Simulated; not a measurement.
# N4As4Te4, a composed functional: a self-consistent calculation at fixed positions

Program: an electronic-structure code (development build), plane waves with its own PAW datasets. The cell is a known structure type with other elements put in, at an estimated volume. It was generated, and needn't be a real material.

## Input

Lengths are in Å, energies in eV and positions fractional. Keys for the starting density, mixing and convergence are left out.

```yaml
crystal:
  lattice:
    - [6.799364, 0.0, 0.0]
    - [0.0, 3.658865, 0.0]
    - [0.0, 0.0, 8.905872]
  atoms:
    - { symbol: "N", position: [0.23099, 0.25, 0.34094] }
    - { symbol: "N", position: [0.26901, 0.75, 0.84094] }
    - { symbol: "N", position: [0.73099, 0.25, 0.15906] }
    - { symbol: "N", position: [0.76901, 0.75, 0.65906] }
    - { symbol: As, position: [0.09734, 0.25, 0.03964] }
    - { symbol: As, position: [0.40266, 0.75, 0.53964] }
    - { symbol: As, position: [0.59734, 0.25, 0.46036] }
    - { symbol: As, position: [0.90266, 0.75, 0.96036] }
    - { symbol: Te, position: [0.08404, 0.25, 0.64834] }
    - { symbol: Te, position: [0.41596, 0.75, 0.14834] }
    - { symbol: Te, position: [0.58404, 0.25, 0.85166] }
    - { symbol: Te, position: [0.91596, 0.75, 0.35166] }
kpoints:
  mp_grid: { grid: [3, 5, 2], shift: [0.0, 0.0, 0.5] }
magnetization:
  spin_polarized: false
scf:
  occupations: { method: fermi_dirac }
  lower_state_search: "off"
hamiltonian:
  pseudopotentials: { kind: paw }
  xc:
    exchange: { pbe: { weight: 1.0, kappa: 0.684, mu: 0.1223 } }
    correlation: pbe
basis:
  ecutwfc: 420
```

## Result

- Free energy: -48271.4881 eV per cell, -4022.6240 eV per atom (its zero depends on the PAW datasets)
- Energy extrapolated to zero smearing: -48271.3597 eV per cell
- Valence electrons: 144
- k-points at the start of the run: 6
- Spin: not polarised

Electrons near each atom are the smooth valence density's integral over a sphere (radii in Å: N 1.02, As 1.40, Te 1.40). The spheres may overlap, only waves up to 11 Å⁻¹ are summed, and the values aren't ionic charges.

| Atom | Electrons |
|---|---|
| N 1 | 4.30 |
| N 2 | 4.30 |
| N 3 | 4.30 |
| N 4 | 4.30 |
| As 5 | 13.99 |
| As 6 | 13.99 |
| As 7 | 13.99 |
| As 8 | 13.99 |
| Te 9 | 13.77 |
| Te 10 | 13.77 |
| Te 11 | 13.77 |
| Te 12 | 13.77 |

Long-wave Fourier components of the smooth valence density, as its integral over the cell times exp(-iG·r), in electrons:

| h k l | d, Å | Re | Im |
|---|---|---|---|
| 1 0 1 | 5.404 | 12.8 | 0.00 |
| 1 0 -1 | 5.404 | 12.8 | 0.00 |
| 0 0 2 | 4.453 | 21.8 | 0.00 |
| 1 0 2 | 3.725 | -19.6 | 0.00 |
| 1 0 -2 | 3.725 | 19.6 | 0.00 |
| 2 0 0 | 3.400 | 20.7 | 0.00 |
| 0 1 1 | 3.384 | 10.1 | 0.00 |
| 0 1 -1 | 3.384 | -10.1 | 0.00 |
| 2 0 1 | 3.176 | 14.8 | 0.00 |
| 2 0 -1 | 3.176 | -14.8 | 0.00 |
| 1 1 1 | 3.030 | -3.92 | 0.00 |
| 1 1 -1 | 3.030 | -3.92 | 0.00 |
| 1 -1 1 | 3.030 | 3.92 | 0.00 |
| 1 -1 -1 | 3.030 | 3.92 | 0.00 |

This state isn't known to be the ground state.
